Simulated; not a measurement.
# C16Sr8H, a composed functional: a self-consistent calculation at fixed positions

Program: an electronic-structure code (development build), plane waves with its own PAW datasets. The cell is a crystal's, with a point defect. It was generated, and needn't be a real material.

## Input

Lengths are in Å, energies in eV and positions fractional. Keys for the starting density, mixing and convergence are left out.

```yaml
crystal:
  lattice:
    - [1.081945, 2.385552, 7.646658]
    - [7.046735, -4.768892, -0.16038]
    - [6.85264, 4.462835, -0.032862]
  atoms:
    - { symbol: C, position: [0.063962, 0.057061, 0.190529] }
    - { symbol: C, position: [0.062966, 0.562527, 0.186734] }
    - { symbol: C, position: [0.060801, 0.053069, 0.689072] }
    - { symbol: C, position: [0.061292, 0.555165, 0.692006] }
    - { symbol: C, position: [0.432982, 0.278519, 0.729874] }
    - { symbol: C, position: [0.437888, 0.779361, 0.728792] }
    - { symbol: C, position: [0.440165, 0.280253, 0.229126] }
    - { symbol: C, position: [0.439908, 0.779065, 0.221201] }
    - { symbol: C, position: [0.938515, 0.449212, 0.310893] }
    - { symbol: C, position: [0.935805, 0.945363, 0.311607] }
    - { symbol: C, position: [0.941781, 0.441222, 0.809291] }
    - { symbol: C, position: [0.941823, 0.945519, 0.804777] }
    - { symbol: C, position: [0.56385, 0.220519, 0.771293] }
    - { symbol: C, position: [0.560682, 0.723257, 0.774863] }
    - { symbol: C, position: [0.561817, 0.221628, 0.275169] }
    - { symbol: C, position: [0.562857, 0.723071, 0.276301] }
    - { symbol: Sr, position: [0.248508, 0.404886, 0.962787] }
    - { symbol: Sr, position: [0.246238, 0.906819, 0.969451] }
    - { symbol: Sr, position: [0.248025, 0.405473, 0.465387] }
    - { symbol: Sr, position: [0.24777, 0.915653, 0.461369] }
    - { symbol: Sr, position: [0.743872, 0.095137, 0.537972] }
    - { symbol: Sr, position: [0.752286, 0.587968, 0.535192] }
    - { symbol: Sr, position: [0.743869, 0.090108, 0.043148] }
    - { symbol: Sr, position: [0.751027, 0.591189, 0.033995] }
    - { symbol: H, position: [0.617044, 0.418161, 0.885748] }
kpoints:
  mp_grid: { grid: [3, 3, 3], shift: [0.5, 0.5, 0.5] }
magnetization:
  spin_polarized: false
scf:
  occupations: { method: fermi_dirac }
  lower_state_search: "off"
hamiltonian:
  pseudopotentials: { kind: paw }
  xc:
    exchange: { pbe: { weight: 1.0, kappa: 1.136, mu: 0.1682 } }
    correlation: lyp
total_charge: 1
basis:
  ecutwfc: 420
```

## Result

- Free energy: -32122.1607 eV per cell, -1284.8864 eV per atom (its zero depends on the PAW datasets)
- Energy extrapolated to zero smearing: -32122.1142 eV per cell
- Valence electrons: 144
- k-points at the start of the run: 14
- Spin: not polarised

Electrons near each atom are the smooth valence density's integral over a sphere (radii in Å: C 1.06, Sr 1.40, H 0.66). The spheres may overlap, only waves up to 11 Å⁻¹ are summed, and the values aren't ionic charges.

| Atom | Electrons |
|---|---|
| C 1 | 4.25 |
| C 2 | 4.25 |
| C 3 | 4.43 |
| C 4 | 4.33 |
| C 5 | 4.14 |
| C 6 | 4.26 |
| C 7 | 4.28 |
| C 8 | 4.20 |
| C 9 | 4.25 |
| C 10 | 4.23 |
| C 11 | 4.32 |
| C 12 | 4.41 |
| C 13 | 4.14 |
| C 14 | 4.24 |
| C 15 | 4.29 |
| C 16 | 4.20 |
| Sr 17 | 7.97 |
| Sr 18 | 7.97 |
| Sr 19 | 7.96 |
| Sr 20 | 7.96 |
| Sr 21 | 7.97 |
| Sr 22 | 7.98 |
| Sr 23 | 7.96 |
| Sr 24 | 7.97 |
| H 25 | 0.47 |

Long-wave Fourier components of the smooth valence density, as its integral over the cell times exp(-iG·r), in electrons:

| h k l | d, Å | Re | Im |
|---|---|---|---|
| 0 1 0 | 7.686 | -0.42 | -0.99 |
| 1 0 0 | 7.628 | -0.48 | 0.45 |
| 0 0 1 | 7.131 | 0.64 | 0.17 |
| 0 1 1 | 6.883 | -0.13 | -0.51 |
| 1 0 1 | 6.331 | -0.83 | -0.09 |
| 1 -1 0 | 6.051 | 0.03 | -1.70 |
| 1 1 1 | 5.489 | 0.85 | 0.27 |
| 1 1 0 | 4.944 | 0.06 | -0.17 |
| 1 -1 -1 | 4.800 | -0.06 | -0.62 |
| 1 0 -1 | 4.529 | -0.44 | 0.04 |
| 1 -1 1 | 4.447 | 0.03 | 0.17 |
| 0 1 -1 | 4.382 | -1.14 | 1.53 |
| 0 2 1 | 4.210 | -1.46 | 0.99 |
| 2 0 1 | 3.934 | 0.44 | -0.30 |

This state isn't known to be the ground state.
